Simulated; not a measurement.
# S8Y4Cu4, r2SCAN: a self-consistent calculation at fixed positions

Program: an electronic-structure code (development build), plane waves with its own PAW datasets. The cell is a known structure type with other elements put in, then strained and with its atoms displaced. It was generated, and needn't be a real material.

## Input

Lengths are in Å, energies in eV and positions fractional. Keys for the starting density, mixing and convergence are left out.

```yaml
crystal:
  lattice:
    - [13.421435, 0.191723, 0.071472]
    - [0.056876, 4.002061, -0.026335]
    - [0.033504, -0.041615, 6.135268]
  atoms:
    - { symbol: S, position: [0.462159, 0.257312, 0.762191] }
    - { symbol: S, position: [0.037087, 0.75279, 0.25718] }
    - { symbol: S, position: [0.964007, 0.244445, 0.745377] }
    - { symbol: S, position: [0.53384, 0.751551, 0.254673] }
    - { symbol: "Y", position: [0.136031, 0.251391, 0.487568] }
    - { symbol: "Y", position: [0.364614, 0.750702, 0.003539] }
    - { symbol: "Y", position: [0.635172, 0.244969, 0.012128] }
    - { symbol: "Y", position: [0.86103, 0.743608, 0.503511] }
    - { symbol: Cu, position: [0.445836, 0.248304, 0.389403] }
    - { symbol: Cu, position: [0.051155, 0.754663, 0.893895] }
    - { symbol: Cu, position: [0.949008, 0.258897, 0.110699] }
    - { symbol: Cu, position: [0.556507, 0.741121, 0.615305] }
    - { symbol: S, position: [0.291006, 0.241557, 0.238468] }
    - { symbol: S, position: [0.212916, 0.743094, 0.734728] }
    - { symbol: S, position: [0.790665, 0.244962, 0.26421] }
    - { symbol: S, position: [0.70892, 0.733774, 0.778013] }
kpoints:
  mp_grid: { grid: [2, 5, 3], shift: [0.0, 0.5, 0.5] }
magnetization:
  spin_polarized: false
scf:
  occupations: { method: fermi_dirac, width: 0.0285 }
  lower_state_search: "off"
hamiltonian:
  pseudopotentials: { kind: paw }
  xc: r2scan
basis:
  ecutwfc: 500
```

## Result

- Free energy: -49235.7466 eV per cell, -3077.2342 eV per atom (its zero depends on the PAW datasets)
- Energy extrapolated to zero smearing: -49235.7466 eV per cell
- Valence electrons: 168
- k-points at the start of the run: 16
- Spin: not polarised

Electrons near each atom are the smooth valence density's integral over a sphere (radii in Å: S 1.32, Y 1.40, Cu 1.40). The spheres may overlap, only waves up to 11 Å⁻¹ are summed, and the values aren't ionic charges.

| Atom | Electrons |
|---|---|
| S 1 | 5.51 |
| S 2 | 5.54 |
| S 3 | 5.52 |
| S 4 | 5.55 |
| Y 5 | 8.83 |
| Y 6 | 8.86 |
| Y 7 | 8.85 |
| Y 8 | 8.82 |
| Cu 9 | 18.63 |
| Cu 10 | 18.62 |
| Cu 11 | 18.64 |
| Cu 12 | 18.62 |
| S 13 | 5.55 |
| S 14 | 5.47 |
| S 15 | 5.52 |
| S 16 | 5.53 |

Long-wave Fourier components of the smooth valence density, as its integral over the cell times exp(-iG·r), in electrons:

| h k l | d, Å | Re | Im |
|---|---|---|---|
| 1 0 0 | 13.417 | -0.05 | 0.12 |
| 2 0 0 | 6.708 | 51.1 | -0.12 |
| 0 0 1 | 6.135 | 0.84 | -1.38 |
| 1 0 1 | 5.603 | 26.4 | -0.39 |
| 1 0 -1 | 5.556 | 28.5 | 0.59 |
| 2 0 1 | 4.552 | 27.6 | -0.27 |
| 2 0 -1 | 4.502 | -24.7 | 0.14 |
| 3 0 0 | 4.472 | 2.13 | -0.08 |
| 0 1 0 | 4.001 | -1.44 | -0.04 |
| 1 1 0 | 3.864 | -0.58 | -1.14 |
| 1 -1 0 | 3.804 | 1.12 | -0.96 |
| 3 0 1 | 3.633 | 45.7 | -0.33 |
| 3 0 -1 | 3.595 | 49.2 | -0.59 |
| 2 1 0 | 3.480 | 26.1 | -0.69 |

This state isn't known to be the ground state.
